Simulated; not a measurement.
# Sc4F4Se4, r2SCAN: a self-consistent calculation at fixed positions

Program: an electronic-structure code (development build), plane waves with its own PAW datasets. The cell is a known structure type with other elements put in, at an estimated volume. It was generated, and needn't be a real material.

## Input

Lengths are in Å, energies in eV and positions fractional. Keys for the starting density, mixing and convergence are left out.

```yaml
crystal:
  lattice:
    - [5.797927, 0.0, 0.0]
    - [0.0, 5.775485, 0.0]
    - [-0.992201, 0.0, 5.804626]
  atoms:
    - { symbol: Sc, position: [0.30785, 0.02654, 0.21255] }
    - { symbol: Sc, position: [0.69215, 0.52654, 0.28745] }
    - { symbol: Sc, position: [0.69215, 0.97346, 0.78745] }
    - { symbol: Sc, position: [0.30785, 0.47346, 0.71255] }
    - { symbol: F, position: [0.45597, 0.7531, 0.48786] }
    - { symbol: F, position: [0.54403, 0.2531, 0.01214] }
    - { symbol: F, position: [0.54403, 0.2469, 0.51214] }
    - { symbol: F, position: [0.45597, 0.7469, 0.98786] }
    - { symbol: Se, position: [0.05622, 0.32448, 0.34253] }
    - { symbol: Se, position: [0.94378, 0.82448, 0.15747] }
    - { symbol: Se, position: [0.94378, 0.67552, 0.65747] }
    - { symbol: Se, position: [0.05622, 0.17552, 0.84253] }
kpoints:
  mp_grid: { grid: [3, 3, 3], shift: [0.5, 0.5, 0.0] }
magnetization:
  spin_polarized: false
scf:
  occupations: { method: methfessel_paxton, width: 0.0942 }
  lower_state_search: "off"
hamiltonian:
  pseudopotentials: { kind: paw }
  xc: r2scan
basis:
  ecutwfc: 500
```

## Result

- Free energy: -33730.2578 eV per cell, -2810.8548 eV per atom (its zero depends on the PAW datasets)
- Energy extrapolated to zero smearing: -33730.2581 eV per cell
- Valence electrons: 136
- k-points at the start of the run: 10
- Spin: not polarised

Electrons near each atom are the smooth valence density's integral over a sphere (radii in Å: Sc 1.40, F 0.96, Se 1.40). The spheres may overlap, only waves up to 11 Å⁻¹ are summed, and the values aren't ionic charges.

| Atom | Electrons |
|---|---|
| Sc 1 | 9.74 |
| Sc 2 | 9.74 |
| Sc 3 | 9.74 |
| Sc 4 | 9.74 |
| F 5 | 6.74 |
| F 6 | 6.74 |
| F 7 | 6.74 |
| F 8 | 6.74 |
| Se 9 | 15.41 |
| Se 10 | 15.41 |
| Se 11 | 15.41 |
| Se 12 | 15.41 |

Long-wave Fourier components of the smooth valence density, as its integral over the cell times exp(-iG·r), in electrons:

| h k l | d, Å | Re | Im |
|---|---|---|---|
| 1 0 0 | 5.715 | 16.0 | 0.00 |
| 0 1 1 | 4.094 | 19.6 | 0.00 |
| 0 1 -1 | 4.094 | 19.6 | 0.00 |
| 1 1 0 | 4.062 | -14.2 | 0.00 |
| 1 -1 0 | 4.062 | 14.2 | 0.00 |
| 1 1 -1 | 3.533 | 28.5 | 0.00 |
| 1 -1 -1 | 3.533 | 28.5 | 0.00 |
| 1 1 1 | 3.155 | -8.89 | 0.00 |
| 1 -1 1 | 3.155 | -8.89 | 0.00 |
| 0 0 2 | 2.902 | -17.6 | 0.00 |
| 0 2 0 | 2.888 | -23.8 | 0.00 |
| 2 0 0 | 2.857 | 31.8 | 0.00 |
| 1 0 -2 | 2.784 | -32.2 | 0.00 |
| 0 1 2 | 2.593 | 27.7 | 0.00 |

This state isn't known to be the ground state.
